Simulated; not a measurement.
# Na2ZnPb, PBE: a self-consistent calculation at fixed positions

Program: an electronic-structure code (development build), plane waves with its own PAW datasets. The cell is a known structure type with other elements put in, then strained and with its atoms displaced. It was generated, and needn't be a real material.

## Input

Lengths are in Å, energies in eV and positions fractional. Keys for the starting density, mixing and convergence are left out.

```yaml
crystal:
  lattice:
    - [-0.074125, 3.479623, 3.631348]
    - [3.585282, -0.103004, 3.660227]
    - [3.555477, 3.478698, -0.0732]
  atoms:
    - { symbol: Na, position: [0.546688, 0.562927, 0.453221] }
    - { symbol: Zn, position: [0.764542, 0.74909, 0.769668] }
    - { symbol: Pb, position: [0.977923, 0.096254, 0.960973] }
    - { symbol: Na, position: [0.220692, 0.261311, 0.171771] }
kpoints:
  mp_grid: { grid: [4, 4, 4], shift: [0.0, 0.5, 0.5] }
magnetization:
  spin_polarized: false
scf:
  occupations: { method: fermi_dirac }
  lower_state_search: "off"
hamiltonian:
  pseudopotentials: { kind: paw }
  xc: pbe
basis:
  ecutwfc: 420
```

## Result

- Free energy: -18197.8135 eV per cell, -4549.4534 eV per atom (its zero depends on the PAW datasets)
- Energy extrapolated to zero smearing: -18197.8010 eV per cell
- Valence electrons: 44
- k-points at the start of the run: 32
- Spin: not polarised

Electrons near each atom are the smooth valence density's integral over a sphere (radii in Å: Na 1.40, Zn 1.40, Pb 1.40). The spheres may overlap, only waves up to 11 Å⁻¹ are summed, and the values aren't ionic charges.

| Atom | Electrons |
|---|---|
| Na 1 | 8.31 |
| Zn 2 | 11.05 |
| Pb 3 | 12.12 |
| Na 4 | 8.47 |

Long-wave Fourier components of the smooth valence density, as its integral over the cell times exp(-iG·r), in electrons:

| h k l | d, Å | Re | Im |
|---|---|---|---|
| 0 1 0 | 4.226 | 0.79 | -0.40 |
| 1 0 0 | 4.181 | 4.97 | 6.00 |
| 0 0 1 | 4.176 | 7.20 | 3.42 |
| 1 1 1 | 4.066 | -3.51 | -2.77 |
| 1 1 0 | 3.681 | -2.79 | -8.63 |
| 0 1 1 | 3.606 | -0.26 | -5.65 |
| 1 0 1 | 3.529 | 0.72 | 0.80 |
| 1 0 -1 | 2.593 | 25.0 | -5.73 |
| 0 1 -1 | 2.584 | 21.8 | -10.9 |
| 1 -1 0 | 2.560 | 24.3 | 5.59 |
| 1 2 1 | 2.560 | 21.3 | -7.30 |
| 2 1 1 | 2.512 | 22.1 | -2.32 |
| 1 1 2 | 2.486 | 21.8 | 2.45 |
| 1 1 -1 | 2.226 | -1.81 | 3.05 |

This state isn't known to be the ground state.
